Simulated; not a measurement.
# WCl6, r2SCAN: a self-consistent calculation at fixed positions

Program: an electronic-structure code (development build), plane waves with its own PAW datasets. The cell is a slab in vacuum. It was generated, and needn't be a real material.

## Input

Lengths are in Å, energies in eV and positions fractional. Keys for the starting density, mixing and convergence are left out.

```yaml
crystal:
  lattice:
    - [5.892293, 0.0, 0.0]
    - [3.022473, 5.803023, 0.0]
    - [0.0, 0.0, 21.00850339]
  atoms:
    - { symbol: W, position: [0.262227, 0.202336, 0.54668837] }
    - { symbol: Cl, position: [0.966604, 0.481874, 0.59540193] }
    - { symbol: Cl, position: [0.454869, 0.410227, 0.52704171] }
    - { symbol: Cl, position: [0.030021, 0.313058, 0.46313211] }
    - { symbol: Cl, position: [0.558971, 0.881165, 0.49462485] }
    - { symbol: Cl, position: [0.042948, 0.982412, 0.57023654] }
    - { symbol: Cl, position: [0.082132, 0.786263, 0.40459807] }
kpoints:
  mp_grid: { grid: [4, 3, 1], shift: [0.5, 0.0, 0.0] }
magnetization:
  spin_polarized: false
scf:
  occupations: { method: fermi_dirac }
  lower_state_search: "off"
hamiltonian:
  pseudopotentials: { kind: paw }
  xc: r2scan
efield:
  axis: 3
  dipole_correction: true
  amplitude: -0.166
basis:
  ecutwfc: 500
```

## Result

- Free energy: -16901.9499 eV per cell, -2414.5643 eV per atom (its zero depends on the PAW datasets)
- Energy extrapolated to zero smearing: -16901.8890 eV per cell
- Valence electrons: 56
- k-points at the start of the run: 6
- Spin: not polarised

Electrons near each atom are the smooth valence density's integral over a sphere (radii in Å: W 1.40, Cl 1.28). The spheres may overlap, only waves up to 11 Å⁻¹ are summed, and the values aren't ionic charges.

| Atom | Electrons |
|---|---|
| W 1 | 12.85 |
| Cl 2 | 6.40 |
| Cl 3 | 6.30 |
| Cl 4 | 6.28 |
| Cl 5 | 6.20 |
| Cl 6 | 6.23 |
| Cl 7 | 5.98 |

Long-wave Fourier components of the smooth valence density, as its integral over the cell times exp(-iG·r), in electrons:

| h k l | d, Å | Re | Im |
|---|---|---|---|
| 0 0 1 | 21.009 | -51.2 | 6.17 |
| 0 0 2 | 10.504 | 38.5 | -11.0 |
| 0 0 3 | 7.003 | -22.5 | 13.6 |
| 0 1 0 | 5.803 | 1.89 | -9.36 |
| 0 1 1 | 5.594 | 3.74 | 8.50 |
| 0 1 -1 | 5.594 | -7.88 | 10.6 |
| 1 1 0 | 5.282 | -10.8 | -3.30 |
| 0 0 4 | 5.252 | 8.06 | -13.8 |
| 1 0 0 | 5.226 | 9.98 | -14.5 |
| 1 1 1 | 5.122 | 13.1 | -0.75 |
| 1 1 -1 | 5.122 | 7.85 | 7.58 |
| 0 1 2 | 5.079 | -7.37 | -8.61 |
| 0 1 -2 | 5.079 | 12.2 | -11.1 |
| 1 0 1 | 5.071 | -5.92 | 13.9 |

This state isn't known to be the ground state.
